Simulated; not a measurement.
# Br6BK2, r2SCAN: a self-consistent calculation at fixed positions

Program: an electronic-structure code (development build), plane waves with its own PAW datasets. The cell is a known structure type with other elements put in, at an estimated volume. It was generated, and needn't be a real material.

## Input

Lengths are in Å, energies in eV and positions fractional. Keys for the starting density, mixing and convergence are left out.

```yaml
crystal:
  lattice:
    - [0.0, 4.962322, 4.962322]
    - [4.962322, 0.0, 4.962322]
    - [4.962322, 4.962322, 0.0]
  atoms:
    - { symbol: Br, position: [0.79325, 0.20675, 0.20675] }
    - { symbol: Br, position: [0.20675, 0.79325, 0.20675] }
    - { symbol: Br, position: [0.20675, 0.79325, 0.79325] }
    - { symbol: Br, position: [0.79325, 0.20675, 0.79325] }
    - { symbol: Br, position: [0.20675, 0.20675, 0.79325] }
    - { symbol: Br, position: [0.79325, 0.79325, 0.20675] }
    - { symbol: B, position: [0.0, 0.0, 0.0] }
    - { symbol: K, position: [0.25, 0.25, 0.25] }
    - { symbol: K, position: [0.75, 0.75, 0.75] }
kpoints:
  mp_grid: { grid: [3, 3, 3], shift: [0.0, 0.0, 0.0] }
magnetization:
  spin_polarized: false
scf:
  occupations: { method: gaussian, width: 0.0869 }
  lower_state_search: "off"
hamiltonian:
  pseudopotentials: { kind: paw }
  xc: r2scan
basis:
  ecutwfc: 500
```

## Result

- Free energy: -20002.8746 eV per cell, -2222.5416 eV per atom (its zero depends on the PAW datasets)
- Energy extrapolated to zero smearing: -20002.8579 eV per cell
- Valence electrons: 63
- k-points at the start of the run: 4
- Spin: not polarised

Electrons near each atom are the smooth valence density's integral over a sphere (radii in Å: Br 1.40, B 1.15, K 1.40). The spheres may overlap, only waves up to 11 Å⁻¹ are summed, and the values aren't ionic charges.

| Atom | Electrons |
|---|---|
| Br 1 | 6.28 |
| Br 2 | 6.28 |
| Br 3 | 6.28 |
| Br 4 | 6.28 |
| Br 5 | 6.28 |
| Br 6 | 6.28 |
| B 7 | 3.34 |
| K 8 | 7.80 |
| K 9 | 7.80 |

Long-wave Fourier components of the smooth valence density, as its integral over the cell times exp(-iG·r), in electrons:

| h k l | d, Å | Re | Im |
|---|---|---|---|
| 0 1 0 | 5.730 | 11.1 | 0.00 |
| 1 0 0 | 5.730 | 11.1 | 0.00 |
| 1 1 1 | 5.730 | 11.1 | 0.00 |
| 0 0 1 | 5.730 | 11.1 | 0.00 |
| 0 1 1 | 4.962 | -0.11 | 0.00 |
| 1 0 1 | 4.962 | -0.11 | 0.00 |
| 1 1 0 | 4.962 | -0.11 | 0.00 |
| 1 1 2 | 3.509 | 7.58 | 0.00 |
| 1 -1 0 | 3.509 | 7.58 | 0.00 |
| 0 1 -1 | 3.509 | 7.58 | 0.00 |
| 1 0 -1 | 3.509 | 7.58 | 0.00 |
| 1 2 1 | 3.509 | 7.58 | 0.00 |
| 2 1 1 | 3.509 | 7.58 | 0.00 |
| 0 2 1 | 2.992 | 0.14 | 0.00 |

This state isn't known to be the ground state.
